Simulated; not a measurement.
# ClGeCd2O4, a composed functional: a self-consistent calculation at fixed positions

Program: an electronic-structure code (development build), plane waves with its own PAW datasets. The cell is a crystal's, with a point defect. It was generated, and needn't be a real material.

## Input

Lengths are in Å, energies in eV and positions fractional. Keys for the starting density, mixing and convergence are left out.

```yaml
crystal:
  lattice:
    - [3.597198, 0.005938, -0.000441]
    - [0.005938, 3.552063, 0.008816]
    - [-0.001037, 0.020739, 8.253266]
  atoms:
    - { symbol: Cl, position: [0.008285, 0.003319, 0.502804] }
    - { symbol: Ge, position: [0.997858, 0.017999, 0.999379] }
    - { symbol: Cd, position: [0.502247, 0.513848, 0.72692] }
    - { symbol: Cd, position: [0.488871, 0.493568, 0.286893] }
    - { symbol: O, position: [0.494411, 0.996886, 0.848357] }
    - { symbol: O, position: [0.006644, 0.500657, 0.852588] }
    - { symbol: O, position: [0.49885, 0.043709, 0.153273] }
    - { symbol: O, position: [0.956206, 0.502967, 0.159622] }
kpoints:
  mp_grid: { grid: [5, 5, 2], shift: [0.0, 0.5, 0.0] }
magnetization:
  spin_polarized: false
scf:
  occupations: { method: fermi_dirac }
  lower_state_search: "off"
hamiltonian:
  pseudopotentials: { kind: paw }
  xc: { exchange: { pbe: 0.79, b88: 0.21 }, correlation: lyp }
basis:
  ecutwfc: 420
```

## Result

- Free energy: -24156.5197 eV per cell, -3019.5650 eV per atom (its zero depends on the PAW datasets)
- Energy extrapolated to zero smearing: -24156.4619 eV per cell
- Valence electrons: 85
- k-points at the start of the run: 26
- Spin: not polarised

Electrons near each atom are the smooth valence density's integral over a sphere (radii in Å: Cl 1.28, Ge 1.40, Cd 1.40, O 0.95). The spheres may overlap, only waves up to 11 Å⁻¹ are summed, and the values aren't ionic charges.

| Atom | Electrons |
|---|---|
| Cl 1 | 6.20 |
| Ge 2 | 12.82 |
| Cd 3 | 19.12 |
| Cd 4 | 19.10 |
| O 5 | 5.70 |
| O 6 | 5.68 |
| O 7 | 5.66 |
| O 8 | 5.65 |

Long-wave Fourier components of the smooth valence density, as its integral over the cell times exp(-iG·r), in electrons:

| h k l | d, Å | Re | Im |
|---|---|---|---|
| 0 0 1 | 8.253 | 12.9 | 0.18 |
| 0 0 2 | 4.127 | -20.7 | 2.78 |
| 1 0 0 | 3.597 | -15.2 | -0.01 |
| 0 1 0 | 3.552 | -15.1 | -1.67 |
| 1 0 -1 | 3.298 | 10.9 | 1.21 |
| 1 0 1 | 3.297 | 11.3 | 0.79 |
| 0 1 1 | 3.269 | 8.31 | -1.46 |
| 0 1 -1 | 3.257 | 13.9 | -1.92 |
| 0 0 3 | 2.751 | 3.20 | -0.43 |
| 1 0 -2 | 2.712 | 33.4 | 1.94 |
| 1 0 2 | 2.711 | 36.8 | -1.49 |
| 0 1 2 | 2.699 | 34.6 | -3.45 |
| 0 1 -2 | 2.685 | 35.5 | 0.76 |
| 1 1 0 | 2.532 | 19.2 | -0.94 |

This state isn't known to be the ground state.
